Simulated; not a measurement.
# Be2K2F8Pb, a composed functional: a self-consistent calculation at fixed positions

Program: an electronic-structure code (development build), plane waves with its own PAW datasets. The cell is strained, with displaced atoms. It was generated, and needn't be a real material.

## Input

Lengths are in Å, energies in eV and positions fractional. Keys for the starting density, mixing and convergence are left out.

```yaml
crystal:
  lattice:
    - [5.583135, 0.036678, -0.045231]
    - [-2.759803, 4.804993, -0.026958]
    - [-2.837639, 1.517729, 6.872865]
  atoms:
    - { symbol: Be, position: [0.421981, 0.606486, 0.20546] }
    - { symbol: Be, position: [0.589884, 0.385016, 0.789317] }
    - { symbol: K, position: [0.202514, 0.79657, 0.62752] }
    - { symbol: K, position: [0.789069, 0.213051, 0.376117] }
    - { symbol: F, position: [0.326344, 0.669489, 0.976165] }
    - { symbol: F, position: [0.685289, 0.337673, 0.003461] }
    - { symbol: Pb, position: [0.9851, 0.002911, 0.002159] }
    - { symbol: F, position: [0.263936, 0.729461, 0.290073] }
    - { symbol: F, position: [0.289791, 0.290235, 0.272694] }
    - { symbol: F, position: [0.740039, 0.710187, 0.297785] }
    - { symbol: F, position: [0.707673, 0.285112, 0.707882] }
    - { symbol: F, position: [0.254124, 0.278669, 0.711399] }
    - { symbol: F, position: [0.717537, 0.76322, 0.699967] }
kpoints:
  mp_grid: { grid: [4, 4, 3], shift: [0.0, 0.0, 0.0] }
magnetization:
  spin_polarized: false
scf:
  occupations: { method: cold, width: 0.038 }
  lower_state_search: "off"
hamiltonian:
  pseudopotentials: { kind: paw }
  xc: { exchange: { rpw86: 0.45, rpbe: 0.55 }, correlation: vwn5 }
basis:
  ecutwfc: 420
```

## Result

- Free energy: -21976.7443 eV per cell, -1690.5188 eV per atom (its zero depends on the PAW datasets)
- Energy extrapolated to zero smearing: -21976.7443 eV per cell
- Valence electrons: 92
- k-points at the start of the run: 26
- Spin: not polarised

Electrons near each atom are the smooth valence density's integral over a sphere (radii in Å: Be 1.31, K 1.40, F 0.96, Pb 1.40). The spheres may overlap, only waves up to 11 Å⁻¹ are summed, and the values aren't ionic charges.

| Atom | Electrons |
|---|---|
| Be 1 | 5.47 |
| Be 2 | 6.02 |
| K 3 | 7.86 |
| K 4 | 7.84 |
| F 5 | 6.78 |
| F 6 | 6.81 |
| Pb 7 | 11.64 |
| F 8 | 6.73 |
| F 9 | 6.80 |
| F 10 | 6.79 |
| F 11 | 6.83 |
| F 12 | 6.77 |
| F 13 | 6.73 |

Long-wave Fourier components of the smooth valence density, as its integral over the cell times exp(-iG·r), in electrons:

| h k l | d, Å | Re | Im |
|---|---|---|---|
| 0 0 1 | 6.865 | 4.94 | 0.70 |
| 0 1 0 | 4.717 | -0.41 | 0.04 |
| 1 0 0 | 4.703 | 0.80 | 1.15 |
| 1 -1 -1 | 4.683 | 1.87 | 1.83 |
| 1 0 -1 | 4.436 | 5.70 | 0.35 |
| 1 -1 0 | 4.348 | 5.09 | 0.54 |
| 0 1 1 | 4.333 | 5.11 | 0.45 |
| 0 1 -1 | 3.556 | -1.70 | -2.85 |
| 1 -1 -2 | 3.519 | -2.27 | 3.78 |
| 1 0 1 | 3.491 | -0.77 | -1.16 |
| 0 0 2 | 3.433 | -12.1 | -0.14 |
| 1 0 -2 | 3.180 | 12.5 | 3.18 |
| 1 -1 1 | 3.122 | 9.23 | 1.03 |
| 0 1 2 | 3.101 | 9.84 | -1.35 |

This state isn't known to be the ground state.
